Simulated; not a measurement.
# Te4H4Mn2, PBE: a self-consistent calculation at fixed positions

Program: an electronic-structure code (development build), plane waves with its own PAW datasets. The cell is a known structure type with other elements put in, then strained and with its atoms displaced. It was generated, and needn't be a real material.

## Input

Lengths are in Å, energies in eV and positions fractional. Keys for the starting density, mixing and convergence are left out.

```yaml
crystal:
  lattice:
    - [0.006669, -0.011424, 5.800279]
    - [6.428396, 0.002196, 0.007309]
    - [3.21295, 6.167075, -2.908382]
  atoms:
    - { symbol: Te, position: [0.907436, 0.268983, 0.803749] }
    - { symbol: Te, position: [0.163385, 0.62878, 0.184689] }
    - { symbol: Te, position: [0.595039, 0.11013, 0.192793] }
    - { symbol: Te, position: [0.441261, 0.89969, 0.82177] }
    - { symbol: H, position: [0.13078, 0.17111, 0.29227] }
    - { symbol: H, position: [0.837815, 0.787585, 0.744508] }
    - { symbol: H, position: [0.345573, 0.446337, 0.729938] }
    - { symbol: H, position: [0.623747, 0.599273, 0.255102] }
    - { symbol: Mn, position: [0.245929, 0.038814, 0.989745] }
    - { symbol: Mn, position: [0.768926, 0.028402, 0.999843] }
kpoints:
  mp_grid: { grid: [4, 3, 3], shift: [0.5, 0.5, 0.0] }
magnetization:
  spin_polarized: false
scf:
  occupations: { method: fermi_dirac }
  lower_state_search: "off"
hamiltonian:
  pseudopotentials: { kind: paw }
  xc: pbe
basis:
  ecutwfc: 420
```

## Result

- Free energy: -35767.2524 eV per cell, -3576.7252 eV per atom (its zero depends on the PAW datasets)
- Energy extrapolated to zero smearing: -35767.1238 eV per cell
- Valence electrons: 98
- k-points at the start of the run: 18
- Spin: not polarised

Electrons near each atom are the smooth valence density's integral over a sphere (radii in Å: Te 1.40, H 0.66, Mn 1.40). The spheres may overlap, only waves up to 11 Å⁻¹ are summed, and the values aren't ionic charges.

| Atom | Electrons |
|---|---|
| Te 1 | 14.87 |
| Te 2 | 13.91 |
| Te 3 | 14.35 |
| Te 4 | 14.22 |
| H 5 | 0.47 |
| H 6 | 0.48 |
| H 7 | 0.46 |
| H 8 | 0.47 |
| Mn 9 | 15.69 |
| Mn 10 | 15.57 |

Long-wave Fourier components of the smooth valence density, as its integral over the cell times exp(-iG·r), in electrons:

| h k l | d, Å | Re | Im |
|---|---|---|---|
| 0 0 1 | 6.160 | 47.6 | 0.83 |
| 0 1 1 | 5.701 | 36.0 | 2.01 |
| 0 1 0 | 5.698 | 35.6 | -9.56 |
| 1 0 -1 | 5.256 | 4.13 | -4.67 |
| 1 0 0 | 5.240 | -3.43 | -1.47 |
| 1 1 0 | 4.311 | -0.86 | 1.78 |
| 1 -1 -1 | 4.301 | -4.72 | 1.06 |
| 1 1 -1 | 3.536 | -33.9 | 1.40 |
| 1 -1 -2 | 3.532 | 31.2 | -11.4 |
| 1 1 1 | 3.528 | 33.9 | -0.34 |
| 1 -1 0 | 3.521 | -32.9 | 12.7 |
| 0 1 2 | 3.462 | 20.9 | 6.75 |
| 0 1 -1 | 3.460 | 21.0 | -10.8 |
| 1 0 -2 | 3.358 | 5.47 | -0.52 |

This state isn't known to be the ground state.
